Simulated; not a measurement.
# Ge3Pd2Mn3, a composed functional: a self-consistent calculation at fixed positions

Program: an electronic-structure code (development build), plane waves with its own PAW datasets. The cell is a crystal's, with a point defect. It was generated, and needn't be a real material.

## Input

Lengths are in Å, energies in eV and positions fractional. Keys for the starting density, mixing and convergence are left out.

```yaml
crystal:
  lattice:
    - [3.355621, 5.628303, -0.060976]
    - [-3.510844, 5.717922, -0.103015]
    - [0.02265, -0.051012, 3.673717]
  atoms:
    - { symbol: Ge, position: [0.338992, 0.336905, 0.003972] }
    - { symbol: Ge, position: [0.680817, 0.65861, 0.014392] }
    - { symbol: Ge, position: [0.996562, 0.997997, 0.495084] }
    - { symbol: Pd, position: [0.255814, 0.740191, 0.002806] }
    - { symbol: Pd, position: [0.000483, 0.249236, 0.991691] }
    - { symbol: Mn, position: [0.593053, 0.406317, 0.507431] }
    - { symbol: Mn, position: [0.411857, 0.006215, 0.496611] }
    - { symbol: Mn, position: [0.004937, 0.594732, 0.488059] }
kpoints:
  mp_grid: { grid: [3, 3, 5], shift: [0.5, 0.5, 0.0] }
magnetization:
  spin_polarized: false
scf:
  occupations: { method: cold, width: 0.0417 }
  lower_state_search: "off"
hamiltonian:
  pseudopotentials: { kind: paw }
  xc: { exchange: r2scan, correlation: pbe }
basis:
  ecutwfc: 500
```

## Result

- Free energy: -38581.6572 eV per cell, -4822.7071 eV per atom (its zero depends on the PAW datasets)
- Energy extrapolated to zero smearing: -38581.6571 eV per cell
- Valence electrons: 123
- k-points at the start of the run: 23
- Spin: not polarised

Electrons near each atom are the smooth valence density's integral over a sphere (radii in Å: Ge 1.40, Pd 1.40, Mn 1.40). The spheres may overlap, only waves up to 11 Å⁻¹ are summed, and the values aren't ionic charges.

| Atom | Electrons |
|---|---|
| Ge 1 | 13.04 |
| Ge 2 | 12.97 |
| Ge 3 | 13.05 |
| Pd 4 | 17.44 |
| Pd 5 | 17.43 |
| Mn 6 | 14.10 |
| Mn 7 | 13.98 |
| Mn 8 | 14.12 |

Long-wave Fourier components of the smooth valence density, as its integral over the cell times exp(-iG·r), in electrons:

| h k l | d, Å | Re | Im |
|---|---|---|---|
| 0 1 0 | 5.942 | -10.5 | -0.52 |
| 1 0 0 | 5.804 | 6.73 | -14.9 |
| 1 1 0 | 5.670 | 6.97 | -13.0 |
| 0 0 1 | 3.672 | 2.80 | -1.70 |
| 1 -1 0 | 3.432 | 3.91 | -9.95 |
| 1 2 0 | 3.349 | 1.71 | -9.28 |
| 2 1 0 | 3.275 | 17.4 | -4.35 |
| 0 1 -1 | 3.159 | -16.2 | -0.30 |
| 1 1 -1 | 3.123 | -0.77 | -14.0 |
| 1 0 -1 | 3.110 | -0.38 | -11.4 |
| 1 0 1 | 3.097 | -0.44 | -11.7 |
| 0 1 1 | 3.090 | -11.8 | 0.41 |
| 1 1 1 | 3.044 | 0.11 | -10.9 |
| 0 2 0 | 2.971 | -3.86 | -2.42 |

This state isn't known to be the ground state.
